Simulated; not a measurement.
# Cr2Mn2F10, a composed functional +U: a self-consistent calculation at fixed positions

Program: an electronic-structure code (development build), plane waves with its own PAW datasets. The cell is a slab in vacuum. It was generated, and needn't be a real material.

## Input

Lengths are in Å, energies in eV and positions fractional. Keys for the starting density, mixing and convergence are left out.

```yaml
crystal:
  lattice:
    - [5.523737, 0.0, 0.0]
    - [2.657888, -7.06487, 0.0]
    - [0.0, 0.0, 21.78535515]
  atoms:
    - { symbol: Cr, position: [0.243234, 0.143742, 0.59148401], spin: 3.0 }
    - { symbol: Cr, position: [0.201527, 0.679021, 0.57608991], spin: 3.0 }
    - { symbol: Mn, position: [0.608664, 0.789189, 0.46355342], spin: 4.5 }
    - { symbol: Mn, position: [0.569459, 0.315271, 0.46174503], spin: 4.5 }
    - { symbol: F, position: [0.150793, 0.929893, 0.60982963] }
    - { symbol: F, position: [0.274381, 0.415352, 0.55434829] }
    - { symbol: F, position: [0.800439, 0.066856, 0.42279975] }
    - { symbol: F, position: [0.6675, 0.505952, 0.3981118] }
    - { symbol: F, position: [0.368646, 0.070467, 0.49953741] }
    - { symbol: F, position: [0.499858, 0.650305, 0.51115659] }
    - { symbol: F, position: [0.29632, 0.913805, 0.39017037] }
    - { symbol: F, position: [0.900224, 0.700311, 0.52012843] }
    - { symbol: F, position: [0.856478, 0.214467, 0.53526609] }
    - { symbol: F, position: [0.249948, 0.441328, 0.40656729] }
kpoints:
  mp_grid: { grid: [4, 3, 1], shift: [0.5, 0.0, 0.0] }
magnetization:
  spin_polarized: true
scf:
  occupations: { method: fermi_dirac }
hamiltonian:
  pseudopotentials: { kind: paw }
  xc: { exchange: { pbe: 0.66, b88: 0.34 }, correlation: pbe }
  hubbard:
    projectors: all-electron-ortho-atomic
    sites:
      - { species: Cr, l: d, u_eff: 4.85 }
      - { species: Mn, l: d, u_eff: 1.76 }
efield:
  axis: 3
  dipole_correction: true
basis:
  ecutwfc: 420
```

## Result

- Free energy: -22641.6559 eV per cell, -1617.2611 eV per atom (its zero depends on the PAW datasets)
- Energy extrapolated to zero smearing: -22641.5407 eV per cell
- Valence electrons: 128
- k-points at the start of the run: 6
- Spin: collinear
- Total spin moment of the cell: about 16.0 μB

Electrons near each atom are the smooth valence density's integral over a sphere (radii in Å: Cr 1.40, Mn 1.40, F 0.96). The spheres may overlap, only waves up to 11 Å⁻¹ are summed, and the values aren't ionic charges. The spin moments are the program's own, from other spheres that don't overlap.

| Atom | Electrons | Spin moment, μB |
|---|---|---|
| Cr 1 | 12.89 | 3.04 |
| Cr 2 | 13.21 | 3.06 |
| Mn 3 | 14.43 | 3.42 |
| Mn 4 | 13.71 | 3.78 |
| F 5 | 6.77 | 0.00 |
| F 6 | 6.71 | -0.01 |
| F 7 | 6.56 | -0.13 |
| F 8 | 6.54 | -0.17 |
| F 9 | 6.66 | 0.01 |
| F 10 | 6.81 | 0.05 |
| F 11 | 6.44 | -0.45 |
| F 12 | 6.73 | 0.01 |
| F 13 | 6.64 | -0.02 |
| F 14 | 6.51 | -0.27 |

Long-wave Fourier components of the smooth valence density, as its integral over the cell times exp(-iG·r), in electrons:

| h k l | d, Å | Re | Im |
|---|---|---|---|
| 0 0 1 | 21.785 | -115 | 0.58 |
| 0 0 2 | 10.893 | 82.0 | -1.16 |
| 0 0 3 | 7.262 | -39.9 | 1.65 |
| 0 1 0 | 7.065 | 1.10 | 2.43 |
| 0 1 1 | 6.720 | -0.37 | 2.72 |
| 0 1 -1 | 6.720 | 0.77 | -7.22 |
| 0 1 2 | 5.927 | -1.97 | -5.01 |
| 0 1 -2 | 5.927 | -4.54 | 8.88 |
| 0 0 4 | 5.446 | 2.87 | -1.83 |
| 1 0 0 | 5.170 | -18.9 | -18.0 |
| 1 1 0 | 5.119 | 7.57 | -3.85 |
| 0 1 3 | 5.064 | 3.94 | 2.42 |
| 0 1 -3 | 5.064 | 8.15 | -6.49 |
| 1 0 1 | 5.030 | 35.6 | 25.2 |

This state isn't known to be the ground state.
